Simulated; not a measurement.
# Ti2O4, PBE: a self-consistent calculation at fixed positions

Program: an electronic-structure code (development build), plane waves with its own PAW datasets. The cell matches entry 1530151 of the Crystallography Open Database, at 1.000 times its volume per atom.

## Input

Lengths are in Å, energies in eV and positions fractional. Keys for the starting density, mixing and convergence are left out.

```yaml
crystal:
  lattice:
    - [-1.89, 1.89, 4.755]
    - [1.89, -1.89, 4.755]
    - [1.89, 1.89, -4.755]
  atoms:
    - { symbol: Ti, position: [0.0, 0.0, 0.0] }
    - { symbol: Ti, position: [0.75, 0.25, 0.5] }
    - { symbol: O, position: [0.1775, 0.1775, 0.0] }
    - { symbol: O, position: [0.9275, 0.4275, 0.5] }
    - { symbol: O, position: [0.5725, 0.0725, 0.5] }
    - { symbol: O, position: [0.8225, 0.8225, 0.0] }
kpoints:
  mp_grid: { grid: [5, 5, 7], shift: [0.5, 0.5, 0.5] }
magnetization:
  spin_polarized: false
scf:
  occupations: { method: fermi_dirac }
  lower_state_search: "off"
hamiltonian:
  pseudopotentials: { kind: paw }
  xc: pbe
basis:
  ecutwfc: 420
```

## Result

- Free energy: -7272.8305 eV per cell, -1212.1384 eV per atom (its zero depends on the PAW datasets)
- Energy extrapolated to zero smearing: -7272.8305 eV per cell
- Valence electrons: 48
- k-points at the start of the run: 54
- Spin: not polarised

Electrons near each atom are the smooth valence density's integral over a sphere (radii in Å: Ti 1.40, O 0.95). The spheres may overlap, only waves up to 11 Å⁻¹ are summed, and the values aren't ionic charges.

| Atom | Electrons |
|---|---|
| Ti 1 | 13.05 |
| Ti 2 | 13.05 |
| O 3 | 5.91 |
| O 4 | 5.91 |
| O 5 | 5.91 |
| O 6 | 5.91 |

Long-wave Fourier components of the smooth valence density, as its integral over the cell times exp(-iG·r), in electrons:

| h k l | d, Å | Re | Im |
|---|---|---|---|
| 1 0 -1 | 3.513 | 12.3 | -12.3 |
| 0 1 0 | 3.513 | 12.3 | -12.3 |
| 0 1 -1 | 3.513 | 12.3 | 12.3 |
| 1 0 0 | 3.513 | 12.3 | 12.3 |
| 2 1 -2 | 2.429 | -1.59 | -1.59 |
| 1 2 -2 | 2.429 | -1.59 | 1.59 |
| 1 2 -1 | 2.429 | -1.59 | -1.59 |
| 2 1 -1 | 2.429 | -1.59 | 1.59 |
| 2 2 -2 | 2.377 | 7.82 | 0.00 |
| 2 0 -1 | 2.330 | 2.50 | 0.00 |
| 0 2 -1 | 2.330 | 2.50 | 0.00 |
| 1 1 0 | 2.330 | 2.50 | 0.00 |
| 1 1 -2 | 2.330 | 2.50 | 0.00 |
| 1 -1 1 | 1.890 | 20.5 | 0.00 |

This state isn't known to be the ground state.
